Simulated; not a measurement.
# O3PbTi, r2SCAN: a self-consistent calculation at fixed positions

Program: an electronic-structure code (development build), plane waves with its own PAW datasets. The cell is strained, with displaced atoms. It was generated, and needn't be a real material.

## Input

Lengths are in Å, energies in eV and positions fractional. Keys for the starting density, mixing and convergence are left out.

```yaml
crystal:
  lattice:
    - [3.8574506, 0.08313866, -0.00244594]
    - [0.08313866, 3.88010772, -0.04971737]
    - [-0.00259061, -0.05265796, 4.07409779]
  atoms:
    - { symbol: O, position: [0.46551888, 0.99921552, 0.61423795] }
    - { symbol: O, position: [0.99662058, 0.49861311, 0.60060664] }
    - { symbol: O, position: [0.5172009, 0.50948876, 0.11885271] }
    - { symbol: Pb, position: [0.00591152, 0.99565465, 0.02101761] }
    - { symbol: Ti, position: [0.49724415, 0.49434498, 0.56023636] }
kpoints:
  mp_grid: { grid: [5, 5, 5], shift: [0.5, 0.0, 0.0] }
magnetization:
  spin_polarized: false
scf:
  occupations: { method: fermi_dirac }
  lower_state_search: "off"
hamiltonian:
  pseudopotentials: { kind: paw }
  xc: r2scan
basis:
  ecutwfc: 500
```

## Result

- Free energy: -16135.6832 eV per cell, -3227.1366 eV per atom (its zero depends on the PAW datasets)
- Energy extrapolated to zero smearing: -16135.6832 eV per cell
- Valence electrons: 44
- k-points at the start of the run: 63
- Spin: not polarised

Electrons near each atom are the smooth valence density's integral over a sphere (radii in Å: O 0.95, Pb 1.40, Ti 1.40). The spheres may overlap, only waves up to 11 Å⁻¹ are summed, and the values aren't ionic charges.

| Atom | Electrons |
|---|---|
| O 1 | 5.76 |
| O 2 | 5.77 |
| O 3 | 5.74 |
| Pb 4 | 11.83 |
| Ti 5 | 12.10 |

Long-wave Fourier components of the smooth valence density, as the integral over the cell of the density times exp(-iG·r), in electrons:

| h k l | d, Å | Re | Im |
|---|---|---|---|
| 0 0 1 | 4.073 | -2.94 | 4.85 |
| 0 1 0 | 3.877 | -4.32 | 0.24 |
| 1 0 0 | 3.855 | -4.18 | -0.92 |
| 0 1 -1 | 2.845 | 10.1 | 0.82 |
| 1 0 -1 | 2.800 | 8.81 | 1.55 |
| 1 0 1 | 2.799 | 10.6 | 0.10 |
| 1 1 0 | 2.794 | 9.35 | -1.51 |
| 0 1 1 | 2.773 | 10.4 | 0.40 |
| 1 -1 0 | 2.676 | 8.98 | -1.67 |
| 1 1 -1 | 2.325 | 8.43 | 5.60 |
| 1 1 1 | 2.284 | 8.35 | -5.63 |
| 1 -1 1 | 2.255 | 8.55 | -5.27 |
| 1 -1 -1 | 2.219 | 7.57 | 5.63 |
| 0 0 2 | 2.037 | 9.40 | -13.8 |

This state isn't known to be the ground state.
